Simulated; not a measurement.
# Ni4C4O12, PBE: a self-consistent calculation at fixed positions

Program: an electronic-structure code (development build), plane waves with its own PAW datasets. The cell is a known structure type with other elements put in, at an estimated volume. It was generated, and needn't be a real material.

## Input

Lengths are in Å, energies in eV and positions fractional. Keys for the starting density, mixing and convergence are left out.

```yaml
crystal:
  lattice:
    - [8.91660646, 0.0, 0.0]
    - [-2.22915161, 3.86100621, 0.0]
    - [-2.22915161, 1.28700174, 4.81676629]
  atoms:
    - { symbol: Ni, position: [0.0, 0.0, 0.0] }
    - { symbol: Ni, position: [0.5, 0.0, 0.0] }
    - { symbol: Ni, position: [0.25, 0.5, 0.5] }
    - { symbol: Ni, position: [0.75, 0.5, 0.5] }
    - { symbol: C, position: [0.125, 0.75, 0.75] }
    - { symbol: C, position: [0.625, 0.75, 0.75] }
    - { symbol: C, position: [0.375, 0.25, 0.25] }
    - { symbol: C, position: [0.875, 0.25, 0.25] }
    - { symbol: O, position: [0.2637, 0.75, 0.75] }
    - { symbol: O, position: [0.7637, 0.75, 0.75] }
    - { symbol: O, position: [0.125, 0.0274, 0.75] }
    - { symbol: O, position: [0.625, 0.0274, 0.75] }
    - { symbol: O, position: [0.4863, 0.4726, 0.75] }
    - { symbol: O, position: [0.9863, 0.4726, 0.75] }
    - { symbol: O, position: [0.2363, 0.25, 0.25] }
    - { symbol: O, position: [0.7363, 0.25, 0.25] }
    - { symbol: O, position: [0.375, 0.9726, 0.25] }
    - { symbol: O, position: [0.875, 0.9726, 0.25] }
    - { symbol: O, position: [0.0137, 0.5274, 0.25] }
    - { symbol: O, position: [0.5137, 0.5274, 0.25] }
kpoints:
  mp_grid: { grid: [3, 5, 4], shift: [0.5, 0.0, 0.0] }
magnetization:
  spin_polarized: true
scf:
  occupations: { method: fermi_dirac, width: 0.1456 }
hamiltonian:
  pseudopotentials: { kind: paw }
  xc: pbe
basis:
  ecutwfc: 420
```

## Result

- Free energy: -31162.4239 eV per cell, -1558.1212 eV per atom (its zero depends on the PAW datasets)
- Energy extrapolated to zero smearing: -31162.4132 eV per cell
- Valence electrons: 160
- k-points at the start of the run: 31
- Spin: collinear
- Total spin moment of the cell: about 0.0 μB

Electrons near each atom are the smooth valence density's integral over a sphere (radii in Å: Ni 1.38, C 1.06, O 0.95). The spheres may overlap, only waves up to 11 Å⁻¹ are summed, and the values aren't ionic charges. The spin moments are the program's own, from other spheres that don't overlap.

| Atom | Electrons | Spin moment, μB |
|---|---|---|
| Ni 1 | 17.85 | -1.52 |
| Ni 2 | 17.85 | -1.52 |
| Ni 3 | 17.85 | 1.52 |
| Ni 4 | 17.85 | 1.52 |
| C 5 | 6.64 | 0.00 |
| C 6 | 6.64 | 0.00 |
| C 7 | 6.64 | 0.00 |
| C 8 | 6.64 | 0.00 |
| O 9 | 6.09 | 0.00 |
| O 10 | 6.09 | 0.00 |
| O 11 | 6.09 | 0.00 |
| O 12 | 6.09 | 0.00 |
| O 13 | 6.09 | 0.00 |
| O 14 | 6.09 | 0.00 |
| O 15 | 6.09 | 0.00 |
| O 16 | 6.09 | 0.00 |
| O 17 | 6.09 | 0.00 |
| O 18 | 6.09 | 0.00 |
| O 19 | 6.09 | 0.00 |
| O 20 | 6.09 | 0.00 |

Long-wave Fourier components of the smooth valence density, as its integral over the cell times exp(-iG·r), in electrons:

| h k l | d, Å | Re | Im |
|---|---|---|---|
| 0 1 1 | 3.405 | 35.2 | 0.00 |
| 2 -1 0 | 3.405 | 35.2 | 0.00 |
| 2 0 -1 | 3.405 | 35.2 | 0.00 |
| 2 -1 -2 | 2.638 | 68.1 | 0.00 |
| 0 1 -1 | 2.638 | 68.1 | 0.00 |
| 2 0 1 | 2.638 | 68.1 | 0.00 |
| 0 0 2 | 2.408 | -3.54 | 0.00 |
| 2 -2 -1 | 2.229 | 33.0 | 0.00 |
| 4 -1 -1 | 2.229 | 33.0 | 0.00 |
| 2 1 0 | 2.229 | 33.0 | 0.00 |
| 2 -2 0 | 2.023 | 28.6 | 0.00 |
| 2 -2 -2 | 2.023 | -28.6 | 0.00 |
| 4 -1 -2 | 2.023 | 28.6 | 0.00 |
| 2 1 -1 | 2.023 | -28.6 | 0.00 |

This state isn't known to be the ground state.
